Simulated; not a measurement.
# Pb3Mn, r2SCAN: a self-consistent calculation at fixed positions

Program: an electronic-structure code (development build), plane waves with its own PAW datasets. The cell is a known structure type with other elements put in, at an estimated volume. It was generated, and needn't be a real material.

## Input

Lengths are in Å, energies in eV and positions fractional. Keys for the starting density, mixing and convergence are left out.

```yaml
crystal:
  lattice:
    - [4.760503, 0.0, 0.0]
    - [0.0, 4.760503, 0.0]
    - [0.0, 0.0, 4.760503]
  atoms:
    - { symbol: Pb, position: [0.0, 0.5, 0.5] }
    - { symbol: Pb, position: [0.5, 0.0, 0.5] }
    - { symbol: Pb, position: [0.5, 0.5, 0.0] }
    - { symbol: Mn, position: [0.0, 0.0, 0.0] }
kpoints:
  mp_grid: { grid: [4, 4, 4], shift: [0.5, 0.5, 0.5] }
magnetization:
  spin_polarized: false
scf:
  occupations: { method: fermi_dirac }
  lower_state_search: "off"
hamiltonian:
  pseudopotentials: { kind: paw }
  xc: r2scan
basis:
  ecutwfc: 500
```

## Result

- Free energy: -39662.3048 eV per cell, -9915.5762 eV per atom (its zero depends on the PAW datasets)
- Energy extrapolated to zero smearing: -39662.1685 eV per cell
- Valence electrons: 57
- k-points at the start of the run: 4
- Spin: not polarised

Electrons near each atom are the smooth valence density's integral over a sphere (radii in Å: Pb 1.40, Mn 1.40). The spheres may overlap, only waves up to 11 Å⁻¹ are summed, and the values aren't ionic charges.

| Atom | Electrons |
|---|---|
| Pb 1 | 12.00 |
| Pb 2 | 12.00 |
| Pb 3 | 12.00 |
| Mn 4 | 13.88 |

Long-wave Fourier components of the smooth valence density, as its integral over the cell times exp(-iG·r), in electrons:

| h k l | d, Å | Re | Im |
|---|---|---|---|
| 0 0 1 | 4.761 | 2.19 | 0.00 |
| 0 1 0 | 4.761 | 2.19 | 0.00 |
| 1 0 0 | 4.761 | 2.19 | 0.00 |
| 0 1 1 | 3.366 | 2.67 | 0.00 |
| 0 1 -1 | 3.366 | 2.67 | 0.00 |
| 1 0 1 | 3.366 | 2.67 | 0.00 |
| 1 0 -1 | 3.366 | 2.67 | 0.00 |
| 1 1 0 | 3.366 | 2.67 | 0.00 |
| 1 -1 0 | 3.366 | 2.67 | 0.00 |
| 1 1 1 | 2.748 | 30.1 | 0.00 |
| 1 1 -1 | 2.748 | 30.1 | 0.00 |
| 1 -1 1 | 2.748 | 30.1 | 0.00 |
| 1 -1 -1 | 2.748 | 30.1 | 0.00 |
| 0 0 2 | 2.380 | 25.7 | 0.00 |

A later search on this cell and these settings reached a state 4.3 meV per atom lower, so the state above isn't the ground state.
